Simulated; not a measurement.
# CuNiS2, revPBE: a self-consistent calculation at fixed positions

Program: an electronic-structure code (development build), plane waves with its own PAW datasets. The cell is a known structure type with other elements put in, then strained and with its atoms displaced. It was generated, and needn't be a real material.

## Input

Lengths are in Å, energies in eV and positions fractional. Keys for the starting density, mixing and convergence are left out.

```yaml
crystal:
  lattice:
    - [3.695911, 1.0e-06, -0.0007]
    - [-1.847955, 3.201231, -0.00052]
    - [-0.000888, -0.001274, 4.689304]
  atoms:
    - { symbol: Cu, position: [0.993694, 0.066241, 0.019308] }
    - { symbol: Ni, position: [0.946864, 0.008855, 0.534218] }
    - { symbol: S, position: [0.274117, 0.588949, 0.329564] }
    - { symbol: S, position: [0.64026, 0.301482, 0.679624] }
kpoints:
  mp_grid: { grid: [6, 6, 4], shift: [0.0, 0.0, 0.5] }
magnetization:
  spin_polarized: false
scf:
  occupations: { method: fermi_dirac }
  lower_state_search: "off"
hamiltonian:
  pseudopotentials: { kind: paw }
  xc: revpbe
basis:
  ecutwfc: 420
```

## Result

- Free energy: -14280.3696 eV per cell, -3570.0924 eV per atom (its zero depends on the PAW datasets)
- Energy extrapolated to zero smearing: -14280.3254 eV per cell
- Valence electrons: 49
- k-points at the start of the run: 72
- Spin: not polarised

Electrons near each atom are the smooth valence density's integral over a sphere (radii in Å: Cu 1.40, Ni 1.38, S 1.32). The spheres may overlap, only waves up to 11 Å⁻¹ are summed, and the values aren't ionic charges.

| Atom | Electrons |
|---|---|
| Cu 1 | 18.69 |
| Ni 2 | 18.57 |
| S 3 | 5.57 |
| S 4 | 5.61 |

Long-wave Fourier components of the smooth valence density, as its integral over the cell times exp(-iG·r), in electrons:

| h k l | d, Å | Re | Im |
|---|---|---|---|
| 0 0 1 | 4.689 | -2.59 | 1.45 |
| 0 1 0 | 3.201 | 24.3 | -8.06 |
| 1 0 0 | 3.201 | 25.9 | 4.55 |
| 1 -1 0 | 3.201 | 23.7 | 12.1 |
| 0 1 -1 | 2.645 | -1.09 | -6.65 |
| 1 0 -1 | 2.644 | 6.50 | -3.27 |
| 1 -1 -1 | 2.644 | -1.33 | 0.33 |
| 1 -1 1 | 2.644 | 4.39 | 1.85 |
| 0 1 1 | 2.643 | 3.21 | -2.36 |
| 1 0 1 | 2.643 | -1.47 | -3.23 |
| 0 0 2 | 2.345 | 21.3 | -7.88 |
| 0 1 -2 | 1.892 | 21.1 | 2.16 |
| 1 0 -2 | 1.892 | 17.0 | 9.74 |
| 1 -1 -2 | 1.891 | 16.2 | 14.3 |

This state isn't known to be the ground state.
